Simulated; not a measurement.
# Yb3Au3In3Cl, PBE: a self-consistent calculation at fixed positions

Program: an electronic-structure code (development build), plane waves with its own PAW datasets. The cell is a crystal's, with a point defect. It was generated, and needn't be a real material.

## Input

Lengths are in Å, energies in eV and positions fractional. Keys for the starting density, mixing and convergence are left out.

```yaml
crystal:
  lattice:
    - [4.056853, 7.038526, 0.011495]
    - [-4.077828, 7.050636, -0.011003]
    - [0.011754, 0.000148, 4.26527]
  atoms:
    - { symbol: Yb, position: [0.408981, 0.585348, 0.508251] }
    - { symbol: Yb, position: [0.61129, 0.97459, 0.514143] }
    - { symbol: Yb, position: [0.989408, 0.418049, 0.499016] }
    - { symbol: Au, position: [0.999835, 0.974624, 0.506678] }
    - { symbol: Au, position: [0.333431, 0.331969, 0.030571] }
    - { symbol: Au, position: [0.672785, 0.644877, 0.002193] }
    - { symbol: In, position: [0.736598, 0.265948, 0.986052] }
    - { symbol: In, position: [0.254397, 0.998464, 0.972794] }
    - { symbol: In, position: [0.999768, 0.724849, 0.007162] }
    - { symbol: Cl, position: [0.737586, 0.269812, 0.47117] }
kpoints:
  mp_grid: { grid: [3, 3, 4], shift: [0.0, 0.0, 0.0] }
magnetization:
  spin_polarized: false
scf:
  occupations: { method: fermi_dirac }
  lower_state_search: "off"
hamiltonian:
  pseudopotentials: { kind: paw }
  xc: pbe
basis:
  ecutwfc: 420
```

## Result

- Free energy: -98707.5241 eV per cell, -9870.7524 eV per atom (its zero depends on the PAW datasets)
- Energy extrapolated to zero smearing: -98707.3339 eV per cell
- Valence electrons: 175
- k-points at the start of the run: 19
- Spin: not polarised

Electrons near each atom are the smooth valence density's integral over a sphere (radii in Å: Yb 1.40, Au 1.40, In 1.40, Cl 1.28). The spheres may overlap, only waves up to 11 Å⁻¹ are summed, and the values aren't ionic charges.

| Atom | Electrons |
|---|---|
| Yb 1 | 22.00 |
| Yb 2 | 21.93 |
| Yb 3 | 21.97 |
| Au 4 | 17.97 |
| Au 5 | 17.77 |
| Au 6 | 17.84 |
| In 7 | 12.07 |
| In 8 | 11.36 |
| In 9 | 11.42 |
| Cl 10 | 6.93 |

Long-wave Fourier components of the smooth valence density, as its integral over the cell times exp(-iG·r), in electrons:

| h k l | d, Å | Re | Im |
|---|---|---|---|
| 0 1 0 | 7.054 | -10.6 | -0.70 |
| 1 1 0 | 7.045 | 1.44 | 1.31 |
| 1 0 0 | 7.036 | -3.04 | 10.0 |
| 0 0 1 | 4.265 | -19.3 | 1.36 |
| 1 2 0 | 4.072 | 5.73 | 15.0 |
| 1 -1 0 | 4.067 | 6.43 | 13.2 |
| 2 1 0 | 4.062 | 6.90 | -13.3 |
| 0 1 -1 | 3.658 | -5.24 | -6.50 |
| 1 0 1 | 3.655 | -8.64 | -7.30 |
| 1 1 1 | 3.649 | -7.31 | -1.27 |
| 1 1 -1 | 3.648 | -13.2 | -4.59 |
| 0 1 1 | 3.642 | -10.4 | 2.35 |
| 1 0 -1 | 3.640 | -6.34 | -6.03 |
| 0 2 0 | 3.527 | 25.3 | 8.25 |

This state isn't known to be the ground state.
